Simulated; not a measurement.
# EuSi2Ag2, r2SCAN: a self-consistent calculation at fixed positions

Program: an electronic-structure code (development build), plane waves with its own PAW datasets. The cell is a known structure type with other elements put in, at an estimated volume. It was generated, and needn't be a real material.

## Input

Lengths are in Å, energies in eV and positions fractional. Keys for the starting density, mixing and convergence are left out.

```yaml
crystal:
  lattice:
    - [0.0, 4.39742102, 0.0]
    - [4.39742102, 0.0, 0.0]
    - [2.19871101, 2.19871101, -5.16091156]
  atoms:
    - { symbol: Eu, position: [0.0, 0.0, 0.0] }
    - { symbol: Si, position: [0.39, 0.39, 0.22] }
    - { symbol: Si, position: [0.61, 0.61, 0.78] }
    - { symbol: Ag, position: [0.75, 0.25, 0.5] }
    - { symbol: Ag, position: [0.25, 0.75, 0.5] }
kpoints:
  mp_grid: { grid: [5, 5, 4], shift: [0.5, 0.5, 0.0] }
magnetization:
  spin_polarized: false
scf:
  occupations: { method: methfessel_paxton, width: 0.0637 }
hamiltonian:
  pseudopotentials: { kind: paw }
  xc: r2scan
basis:
  ecutwfc: 500
```

## Result

- Free energy: -25260.7129 eV per cell, -5052.1426 eV per atom (its zero depends on the PAW datasets)
- Energy extrapolated to zero smearing: -25260.7138 eV per cell
- Valence electrons: 63
- k-points at the start of the run: 33
- Spin: not polarised

Electrons near each atom are the smooth valence density's integral over a sphere (radii in Å: Eu 1.40, Si 1.40, Ag 1.40). The spheres may overlap, only waves up to 11 Å⁻¹ are summed, and the values aren't ionic charges.

| Atom | Electrons |
|---|---|
| Eu 1 | 14.64 |
| Si 2 | 3.44 |
| Si 3 | 3.44 |
| Ag 4 | 18.21 |
| Ag 5 | 18.21 |

Long-wave Fourier components of the smooth valence density, as the integral over the cell of the density times exp(-iG·r), in electrons:

| h k l | d, Å | Re | Im |
|---|---|---|---|
| 0 0 1 | 5.161 | -18.2 | 0.00 |
| 0 1 0 | 4.046 | 8.79 | 0.00 |
| 1 0 0 | 4.046 | 8.79 | 0.00 |
| 1 0 1 | 4.046 | 8.80 | 0.00 |
| 0 1 1 | 4.046 | 8.80 | 0.00 |
| 1 -1 0 | 3.109 | -13.7 | 0.00 |
| 1 1 1 | 3.109 | -13.7 | 0.00 |
| 0 1 2 | 2.710 | 9.37 | 0.00 |
| 0 1 -1 | 2.710 | 9.37 | 0.00 |
| 1 0 2 | 2.710 | 9.37 | 0.00 |
| 1 0 -1 | 2.710 | 9.37 | 0.00 |
| 1 -1 1 | 2.663 | 31.8 | 0.00 |
| 1 -1 -1 | 2.663 | 31.8 | 0.00 |
| 1 1 0 | 2.663 | 31.8 | 0.00 |

This state isn't known to be the ground state. Spin polarisation was switched off, and a magnetic state may lie much lower.
